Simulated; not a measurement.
# MnNi2Sb, PBEsol with spin-orbit coupling: a self-consistent calculation at fixed positions

Program: an electronic-structure code (development build), plane waves with its own PAW datasets. The cell is a known structure type with other elements put in, then strained and with its atoms displaced. It was generated, and needn't be a real material.

## Input

Lengths are in Å, energies in eV and positions fractional. Keys for the starting density, mixing and convergence are left out.

```yaml
crystal:
  lattice:
    - [-0.00043, 3.012914, 2.944655]
    - [3.037694, -0.067477, 3.011701]
    - [2.99525, 3.037516, -0.025032]
  atoms:
    - { symbol: Mn, position: [0.026889, 0.002662, 0.977919] }
    - { symbol: Ni, position: [0.270538, 0.260939, 0.208648] }
    - { symbol: Ni, position: [0.726448, 0.816836, 0.690867] }
    - { symbol: Sb, position: [0.570433, 0.535328, 0.455184] }
kpoints:
  mp_grid: { grid: [5, 5, 5], shift: [0.5, 0.0, 0.0] }
magnetization:
  noncollinear: true
  spin_orbit: true
scf:
  occupations: { method: gaussian, width: 0.0498 }
hamiltonian:
  pseudopotentials: { kind: paw_fr }
  xc: pbesol
basis:
  ecutwfc: 420
```

## Result

- Free energy: -21888.5075 eV per cell, -5472.1269 eV per atom (its zero depends on the PAW datasets)
- Energy extrapolated to zero smearing: -21888.5021 eV per cell
- Valence electrons: 66
- k-points at the start of the run: 63
- Spin: spinor wavefunctions, with every site's spin moment under 0.01 μB

Electrons near each atom are the smooth valence density's integral over a sphere (radii in Å: Mn 1.40, Ni 1.38, Sb 1.40). The spheres may overlap, only waves up to 11 Å⁻¹ are summed, and the values aren't ionic charges.

| Atom | Electrons |
|---|---|
| Mn 1 | 14.58 |
| Ni 2 | 17.87 |
| Ni 3 | 17.94 |
| Sb 4 | 13.40 |

Long-wave Fourier components of the smooth valence density, as the integral over the cell of the density times exp(-iG·r), in electrons:

| h k l | d, Å | Re | Im |
|---|---|---|---|
| 0 1 0 | 3.557 | 6.61 | 0.79 |
| 0 0 1 | 3.491 | 0.15 | -1.71 |
| 1 1 1 | 3.454 | 2.69 | 3.22 |
| 1 0 0 | 3.453 | -1.78 | 2.29 |
| 1 0 1 | 3.058 | -6.17 | -10.5 |
| 0 1 1 | 3.016 | -7.83 | -0.13 |
| 1 1 0 | 2.990 | -9.32 | -1.05 |
| 0 1 -1 | 2.171 | 32.0 | -15.9 |
| 1 -1 0 | 2.162 | 34.7 | 2.72 |
| 1 2 1 | 2.138 | 34.6 | -7.61 |
| 1 1 2 | 2.133 | 34.4 | 8.60 |
| 1 0 -1 | 2.109 | 32.9 | -13.0 |
| 2 1 1 | 2.106 | 33.3 | -4.25 |
| 1 -1 1 | 1.863 | -4.41 | -4.28 |

A later search on this cell and these settings reached a lower state, so the state above isn't the ground state.
